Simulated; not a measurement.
# F4P2N2Al, r2SCAN: a self-consistent calculation at fixed positions

Program: an electronic-structure code (development build), plane waves with its own PAW datasets. The cell is a crystal's, with a point defect. It was generated, and needn't be a real material.

## Input

Lengths are in Å, energies in eV and positions fractional. Keys for the starting density, mixing and convergence are left out.

```yaml
crystal:
  lattice:
    - [4.690887, 2.829295, 0.039039]
    - [4.716345, -2.870416, 0.057485]
    - [-0.053982, 0.016662, -5.210212]
  atoms:
    - { symbol: F, position: [0.418744, 0.806226, 0.925522] }
    - { symbol: F, position: [0.525175, 0.251336, 0.44789] }
    - { symbol: F, position: [0.18225, 0.60447, 0.945543] }
    - { symbol: F, position: [0.8055, 0.444281, 0.462835] }
    - { symbol: P, position: [0.138174, 0.874363, 0.976144] }
    - { symbol: P, position: [0.838366, 0.125318, 0.460837] }
    - { symbol: "N", position: [0.942813, 0.086412, 0.781396] }
    - { symbol: "N", position: [0.137208, 0.888532, 0.291321] }
    - { symbol: Al, position: [0.165032, 0.493279, 0.392547] }
kpoints:
  mp_grid: { grid: [4, 4, 4], shift: [0.5, 0.5, 0.5] }
magnetization:
  spin_polarized: false
scf:
  occupations: { method: fermi_dirac }
  lower_state_search: "off"
hamiltonian:
  pseudopotentials: { kind: paw }
  xc: r2scan
total_charge: 1
basis:
  ecutwfc: 500
```

## Result

- Free energy: -6067.9018 eV per cell, -674.2113 eV per atom (its zero depends on the PAW datasets)
- Energy extrapolated to zero smearing: -6067.8918 eV per cell
- Valence electrons: 50
- k-points at the start of the run: 32
- Spin: not polarised

Electrons near each atom are the smooth valence density's integral over a sphere (radii in Å: F 0.96, P 1.39, N 1.02, Al 1.40). The spheres may overlap, only waves up to 11 Å⁻¹ are summed, and the values aren't ionic charges.

| Atom | Electrons |
|---|---|
| F 1 | 6.97 |
| F 2 | 6.93 |
| F 3 | 7.02 |
| F 4 | 6.78 |
| P 5 | 11.01 |
| P 6 | 7.42 |
| N 7 | 5.25 |
| N 8 | 5.13 |
| Al 9 | 2.11 |

Long-wave Fourier components of the smooth valence density, as its integral over the cell times exp(-iG·r), in electrons:

| h k l | d, Å | Re | Im |
|---|---|---|---|
| 0 0 1 | 5.209 | -1.83 | 0.51 |
| 0 1 0 | 4.893 | 1.31 | 1.90 |
| 1 0 0 | 4.856 | 4.30 | -4.58 |
| 1 1 0 | 4.703 | 17.1 | -0.37 |
| 0 1 -1 | 3.596 | 5.44 | 16.1 |
| 1 0 -1 | 3.561 | 0.54 | -16.0 |
| 1 0 1 | 3.543 | 1.84 | -14.5 |
| 0 1 1 | 3.538 | 1.20 | 18.7 |
| 1 1 -1 | 3.527 | -0.42 | -1.29 |
| 1 1 1 | 3.455 | 3.13 | 0.16 |
| 1 -1 0 | 2.850 | -11.3 | -3.79 |
| 1 2 0 | 2.757 | 11.7 | -0.69 |
| 2 1 0 | 2.737 | 11.2 | -3.23 |
| 0 0 2 | 2.605 | 11.6 | 16.3 |

This state isn't known to be the ground state.
